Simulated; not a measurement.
# HgAg2I4, r2SCAN: a self-consistent calculation at fixed positions

Program: an electronic-structure code (development build), plane waves with its own PAW datasets. The cell matches entry 1010459 of the Crystallography Open Database, at 0.978 times its volume per atom.

## Input

Lengths are in Å, energies in eV and positions fractional. Keys for the starting density, mixing and convergence are left out.

```yaml
crystal:
  lattice:
    - [6.293629, 0.0, 0.0]
    - [0.0, 6.293629, 0.0]
    - [0.0, 0.0, 6.293629]
  atoms:
    - { symbol: Hg, position: [0.0, 0.0, 0.0] }
    - { symbol: Ag, position: [0.0, 0.5, 0.5] }
    - { symbol: Ag, position: [0.5, 0.0, 0.5] }
    - { symbol: I, position: [0.27, 0.27, 0.225] }
    - { symbol: I, position: [0.27, 0.73, 0.775] }
    - { symbol: I, position: [0.73, 0.73, 0.225] }
    - { symbol: I, position: [0.73, 0.27, 0.775] }
kpoints:
  mp_grid: { grid: [3, 3, 3], shift: [0.0, 0.0, 0.0] }
magnetization:
  spin_polarized: false
scf:
  occupations: { method: methfessel_paxton, width: 0.1518 }
  lower_state_search: "off"
hamiltonian:
  pseudopotentials: { kind: paw }
  xc: r2scan
basis:
  ecutwfc: 500
```

## Result

- Free energy: -59150.0420 eV per cell, -8450.0060 eV per atom (its zero depends on the PAW datasets)
- Energy extrapolated to zero smearing: -59150.0420 eV per cell
- Valence electrons: 126
- k-points at the start of the run: 6
- Spin: not polarised

Electrons near each atom are the smooth valence density's integral over a sphere (radii in Å: Hg 1.40, Ag 1.40, I 1.40). The spheres may overlap, only waves up to 11 Å⁻¹ are summed, and the values aren't ionic charges.

| Atom | Electrons |
|---|---|
| Hg 1 | 18.57 |
| Ag 2 | 18.00 |
| Ag 3 | 18.00 |
| I 4 | 15.11 |
| I 5 | 15.11 |
| I 6 | 15.11 |
| I 7 | 15.11 |

Long-wave Fourier components of the smooth valence density, as the integral over the cell of the density times exp(-iG·r), in electrons:

| h k l | d, Å | Re | Im |
|---|---|---|---|
| 0 0 1 | 6.294 | -7.25 | 0.00 |
| 0 1 0 | 6.294 | 10.2 | 0.00 |
| 1 0 0 | 6.294 | 10.2 | 0.00 |
| 0 1 1 | 4.450 | 14.7 | 0.00 |
| 0 1 -1 | 4.450 | 14.7 | 0.00 |
| 1 0 1 | 4.450 | 14.7 | 0.00 |
| 1 0 -1 | 4.450 | 14.7 | 0.00 |
| 1 1 0 | 4.450 | -14.5 | 0.00 |
| 1 -1 0 | 4.450 | -14.5 | 0.00 |
| 1 1 1 | 3.634 | 42.9 | 45.5 |
| 1 1 -1 | 3.634 | 42.9 | -45.5 |
| 1 -1 1 | 3.634 | 42.9 | -45.5 |
| 1 -1 -1 | 3.634 | 42.9 | 45.5 |
| 0 0 2 | 3.147 | -0.79 | 0.00 |

This state isn't known to be the ground state.
